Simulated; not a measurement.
# Tb3In3Ir3, a composed functional: a self-consistent calculation at fixed positions

Program: an electronic-structure code (development build), plane waves with its own PAW datasets. The cell is a known structure type with other elements put in, at an estimated volume. It was generated, and needn't be a real material.

## Input

Lengths are in Å, energies in eV and positions fractional. Keys for the starting density, mixing and convergence are left out.

```yaml
crystal:
  lattice:
    - [3.818304, 6.613497, 0.0]
    - [-3.818304, 6.613497, 0.0]
    - [0.0, 0.0, 3.985738]
  atoms:
    - { symbol: Tb, position: [0.59278, 0.40722, 0.5] }
    - { symbol: Tb, position: [0.40722, 0.0, 0.5] }
    - { symbol: Tb, position: [0.0, 0.59278, 0.5] }
    - { symbol: In, position: [0.2555, 0.7445, 0.0] }
    - { symbol: In, position: [0.7445, 0.0, 0.0] }
    - { symbol: In, position: [0.0, 0.2555, 0.0] }
    - { symbol: Ir, position: [0.0, 0.0, 0.5] }
    - { symbol: Ir, position: [0.3333, 0.3334, 0.0] }
    - { symbol: Ir, position: [0.6667, 0.6666, 0.0] }
kpoints:
  mp_grid: { grid: [3, 3, 5], shift: [0.0, 0.0, 0.0] }
magnetization:
  spin_polarized: false
scf:
  occupations: { method: fermi_dirac }
  lower_state_search: "off"
hamiltonian:
  pseudopotentials: { kind: paw }
  xc: { exchange: rpw86, correlation: none }
basis:
  ecutwfc: 420
```

## Result

- Free energy: -82082.7666 eV per cell, -9120.3074 eV per atom (its zero depends on the PAW datasets)
- Energy extrapolated to zero smearing: -82082.1031 eV per cell
- Valence electrons: 147
- k-points at the start of the run: 12
- Spin: not polarised

Electrons near each atom are the smooth valence density's integral over a sphere (radii in Å: Tb 1.40, In 1.40, Ir 1.40). The spheres may overlap, only waves up to 11 Å⁻¹ are summed, and the values aren't ionic charges.

| Atom | Electrons |
|---|---|
| Tb 1 | 16.88 |
| Tb 2 | 16.88 |
| Tb 3 | 16.88 |
| In 4 | 11.62 |
| In 5 | 11.63 |
| In 6 | 11.62 |
| Ir 7 | 16.00 |
| Ir 8 | 15.93 |
| Ir 9 | 15.93 |

Long-wave Fourier components of the smooth valence density, as its integral over the cell times exp(-iG·r), in electrons:

| h k l | d, Å | Re | Im |
|---|---|---|---|
| 1 1 0 | 6.614 | -0.63 | 0.00 |
| 1 0 0 | 6.614 | -0.63 | 0.00 |
| 0 1 0 | 6.614 | -0.65 | 0.00 |
| 0 0 1 | 3.986 | -1.36 | 0.00 |
| 2 1 0 | 3.818 | 9.48 | 8.76 |
| 1 2 0 | 3.818 | 9.48 | -8.76 |
| 1 -1 0 | 3.818 | 9.48 | -8.76 |
| 1 0 1 | 3.414 | -6.16 | 0.00 |
| 1 0 -1 | 3.414 | -6.16 | 0.00 |
| 1 1 1 | 3.414 | -6.16 | 0.00 |
| 1 1 -1 | 3.414 | -6.16 | 0.00 |
| 0 1 1 | 3.414 | -6.17 | 0.00 |
| 0 1 -1 | 3.414 | -6.17 | 0.00 |
| 2 2 0 | 3.307 | 14.1 | 0.00 |

A later search on this cell and these settings reached a lower state, so the state above isn't the ground state.
